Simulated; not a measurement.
# CaSnB2O6, a composed functional: a self-consistent calculation at fixed positions

Program: an electronic-structure code (development build), plane waves with its own PAW datasets. The cell is disordered. It was generated, and needn't be a real material.

## Input

Lengths are in Å, energies in eV and positions fractional. Keys for the starting density, mixing and convergence are left out.

```yaml
crystal:
  lattice:
    - [4.725327, -0.546493, 0.641699]
    - [0.590865, 5.140459, 0.939272]
    - [-0.392258, 0.402188, 4.732498]
  atoms:
    - { symbol: Ca, position: [0.407261, 0.057686, 0.944137] }
    - { symbol: Sn, position: [0.827148, 0.800762, 0.5753] }
    - { symbol: B, position: [0.323118, 0.832342, 0.515148] }
    - { symbol: B, position: [0.512867, 0.56668, 0.322622] }
    - { symbol: O, position: [0.954649, 0.777354, 0.054441] }
    - { symbol: O, position: [0.922836, 0.448291, 0.020389] }
    - { symbol: O, position: [0.901272, 0.098065, 0.121369] }
    - { symbol: O, position: [0.642863, 0.213274, 0.356877] }
    - { symbol: O, position: [0.819046, 0.346219, 0.693009] }
    - { symbol: O, position: [0.478338, 0.553929, 0.916904] }
kpoints:
  mp_grid: { grid: [4, 4, 4], shift: [0.5, 0.5, 0.5] }
magnetization:
  spin_polarized: false
scf:
  occupations: { method: fermi_dirac, width: 0.0315 }
  lower_state_search: "off"
hamiltonian:
  pseudopotentials: { kind: paw }
  xc: { exchange: { pbe: 0.62, b88: 0.38 }, correlation: lda }
basis:
  ecutwfc: 420
```

## Result

- Free energy: -11683.1409 eV per cell, -1168.3141 eV per atom (its zero depends on the PAW datasets)
- Energy extrapolated to zero smearing: -11683.1349 eV per cell
- Valence electrons: 66
- k-points at the start of the run: 32
- Spin: not polarised

Electrons near each atom are the smooth valence density's integral over a sphere (radii in Å: Ca 1.40, Sn 1.40, B 1.15, O 0.95). The spheres may overlap, only waves up to 11 Å⁻¹ are summed, and the values aren't ionic charges.

| Atom | Electrons |
|---|---|
| Ca 1 | 8.43 |
| Sn 2 | 12.20 |
| B 3 | 2.46 |
| B 4 | 2.28 |
| O 5 | 5.51 |
| O 6 | 5.38 |
| O 7 | 5.49 |
| O 8 | 5.48 |
| O 9 | 5.41 |
| O 10 | 5.49 |

Long-wave Fourier components of the smooth valence density, as the integral over the cell of the density times exp(-iG·r), in electrons:

| h k l | d, Å | Re | Im |
|---|---|---|---|
| 0 1 0 | 5.091 | 3.11 | 3.24 |
| 1 0 0 | 4.795 | 3.47 | 18.9 |
| 0 0 1 | 4.610 | 7.95 | 3.24 |
| 0 1 1 | 3.942 | -6.05 | -8.89 |
| 1 1 0 | 3.514 | 0.92 | 3.16 |
| 1 -1 0 | 3.468 | -0.72 | -7.27 |
| 1 0 1 | 3.388 | 0.41 | -9.44 |
| 1 0 -1 | 3.263 | 1.30 | -6.10 |
| 1 1 1 | 3.110 | 4.90 | -11.3 |
| 0 1 -1 | 3.058 | 1.90 | -0.66 |
| 1 -1 -1 | 2.984 | -5.51 | -2.68 |
| 1 -1 1 | 2.599 | -0.92 | 0.09 |
| 1 1 -1 | 2.559 | -4.71 | -0.12 |
| 0 2 0 | 2.545 | -3.11 | 0.59 |

This state isn't known to be the ground state.
